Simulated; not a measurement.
# Li2S2Rb2, a composed functional: a self-consistent calculation at fixed positions

Program: an electronic-structure code (development build), plane waves with its own PAW datasets. The cell is strained, with displaced atoms. It was generated, and needn't be a real material.

## Input

Lengths are in Å, energies in eV and positions fractional. Keys for the starting density, mixing and convergence are left out.

```yaml
crystal:
  lattice:
    - [4.605306, 0.047213, 0.074488]
    - [0.047213, 4.447834, 0.084822]
    - [0.122154, 0.139101, 7.226399]
  atoms:
    - { symbol: Li, position: [0.007833, 0.990871, 0.997391] }
    - { symbol: Li, position: [0.498759, 0.509469, 0.020784] }
    - { symbol: S, position: [0.999726, 0.483082, 0.186907] }
    - { symbol: S, position: [0.5009, 0.002953, 0.831447] }
    - { symbol: Rb, position: [0.982936, 0.522187, 0.653716] }
    - { symbol: Rb, position: [0.510563, 0.9729, 0.343215] }
kpoints:
  mp_grid: { grid: [4, 4, 3], shift: [0.5, 0.5, 0.0] }
magnetization:
  spin_polarized: false
scf:
  occupations: { method: fermi_dirac, width: 0.024 }
  lower_state_search: "off"
hamiltonian:
  pseudopotentials: { kind: paw }
  xc: { exchange: r2scan, correlation: pbesol }
basis:
  ecutwfc: 500
```

## Result

- Free energy: -8806.1765 eV per cell, -1467.6961 eV per atom (its zero depends on the PAW datasets)
- Energy extrapolated to zero smearing: -8806.1765 eV per cell
- Valence electrons: 36
- k-points at the start of the run: 24
- Spin: not polarised

Electrons near each atom are the smooth valence density's integral over a sphere (radii in Å: Li 1.40, S 1.32, Rb 1.40). The spheres may overlap, only waves up to 11 Å⁻¹ are summed, and the values aren't ionic charges.

| Atom | Electrons |
|---|---|
| Li 1 | 2.66 |
| Li 2 | 2.66 |
| S 3 | 5.35 |
| S 4 | 5.34 |
| Rb 5 | 7.48 |
| Rb 6 | 7.49 |

Long-wave Fourier components of the smooth valence density, as the integral over the cell of the density times exp(-iG·r), in electrons:

| h k l | d, Å | Re | Im |
|---|---|---|---|
| 0 0 1 | 7.220 | 1.57 | -0.65 |
| 1 0 0 | 4.603 | -0.02 | 0.97 |
| 0 1 0 | 4.445 | -0.01 | 1.57 |
| 1 0 1 | 3.939 | -0.67 | 1.56 |
| 0 1 1 | 3.850 | 0.37 | -2.47 |
| 1 0 -1 | 3.825 | -0.28 | -2.85 |
| 0 1 -1 | 3.723 | 0.66 | 0.75 |
| 0 0 2 | 3.610 | -4.32 | 0.00 |
| 1 1 0 | 3.230 | -11.5 | -0.67 |
| 1 -1 0 | 3.166 | -10.9 | 0.16 |
| 1 1 1 | 3.005 | 5.24 | -0.05 |
| 1 -1 -1 | 2.904 | 3.96 | 0.09 |
| 1 -1 1 | 2.894 | 7.66 | 0.01 |
| 1 1 -1 | 2.894 | 6.71 | 0.06 |

This state isn't known to be the ground state.
